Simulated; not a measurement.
# Cu4O4K4, PBE: a self-consistent calculation at fixed positions

Program: an electronic-structure code (development build), plane waves with its own PAW datasets. The cell matches entry 1536952 of the Crystallography Open Database, at 0.978 times its volume per atom.

## Input

Lengths are in Å, energies in eV and positions fractional. Keys for the starting density, mixing and convergence are left out.

```yaml
crystal:
  lattice:
    - [0.0, 0.0, 5.400389]
    - [4.640959, -4.640959, 2.700194]
    - [4.640959, 4.640959, -2.700194]
  atoms:
    - { symbol: Cu, position: [0.1398, 0.0, 0.2796] }
    - { symbol: Cu, position: [0.1398, 0.7204, 0.0] }
    - { symbol: Cu, position: [0.8602, 1.0, 0.7204] }
    - { symbol: Cu, position: [0.8602, 0.2796, 0.0] }
    - { symbol: O, position: [0.0, 0.2788, 0.2788] }
    - { symbol: O, position: [0.2788, 0.7212, 0.2788] }
    - { symbol: O, position: [0.0, 0.7212, 0.7212] }
    - { symbol: O, position: [0.7212, 0.2788, 0.7212] }
    - { symbol: K, position: [0.5, 0.6866, 0.6866] }
    - { symbol: K, position: [0.1866, 0.3134, 0.6866] }
    - { symbol: K, position: [0.5, 0.3134, 0.3134] }
    - { symbol: K, position: [0.8134, 0.6866, 0.3134] }
kpoints:
  mp_grid: { grid: [4, 3, 3], shift: [0.0, 0.0, 0.0] }
magnetization:
  spin_polarized: false
scf:
  occupations: { method: fermi_dirac }
  lower_state_search: "off"
hamiltonian:
  pseudopotentials: { kind: paw }
  xc: pbe
basis:
  ecutwfc: 420
```

## Result

- Free energy: -34923.4417 eV per cell, -2910.2868 eV per atom (its zero depends on the PAW datasets)
- Energy extrapolated to zero smearing: -34923.4413 eV per cell
- Valence electrons: 136
- k-points at the start of the run: 14
- Spin: not polarised

Electrons near each atom are the smooth valence density's integral over a sphere (radii in Å: Cu 1.40, O 0.95, K 1.40). The spheres may overlap, only waves up to 11 Å⁻¹ are summed, and the values aren't ionic charges.

| Atom | Electrons |
|---|---|
| Cu 1 | 19.14 |
| Cu 2 | 19.14 |
| Cu 3 | 19.14 |
| Cu 4 | 19.14 |
| O 5 | 5.67 |
| O 6 | 5.67 |
| O 7 | 5.67 |
| O 8 | 5.67 |
| K 9 | 7.85 |
| K 10 | 7.85 |
| K 11 | 7.85 |
| K 12 | 7.85 |

Long-wave Fourier components of the smooth valence density, as the integral over the cell of the density times exp(-iG·r), in electrons:

| h k l | d, Å | Re | Im |
|---|---|---|---|
| 0 1 0 | 6.563 | 12.9 | 0.00 |
| 0 0 1 | 6.563 | 12.9 | 0.00 |
| 1 0 0 | 4.668 | 43.7 | 0.00 |
| 1 0 -1 | 4.668 | 43.7 | 0.00 |
| 1 1 0 | 4.668 | 43.7 | 0.00 |
| 1 1 -1 | 4.668 | 43.7 | 0.00 |
| 0 1 1 | 4.641 | -7.68 | 0.00 |
| 0 1 -1 | 4.641 | -7.68 | 0.00 |
| 1 0 -2 | 3.291 | -5.83 | 0.00 |
| 1 1 1 | 3.291 | -5.83 | 0.00 |
| 1 2 0 | 3.291 | -5.83 | 0.00 |
| 1 2 -1 | 3.291 | -5.83 | 0.00 |
| 1 -1 -1 | 3.291 | -5.83 | 0.00 |
| 1 0 1 | 3.291 | -5.83 | 0.00 |

This state isn't known to be the ground state.
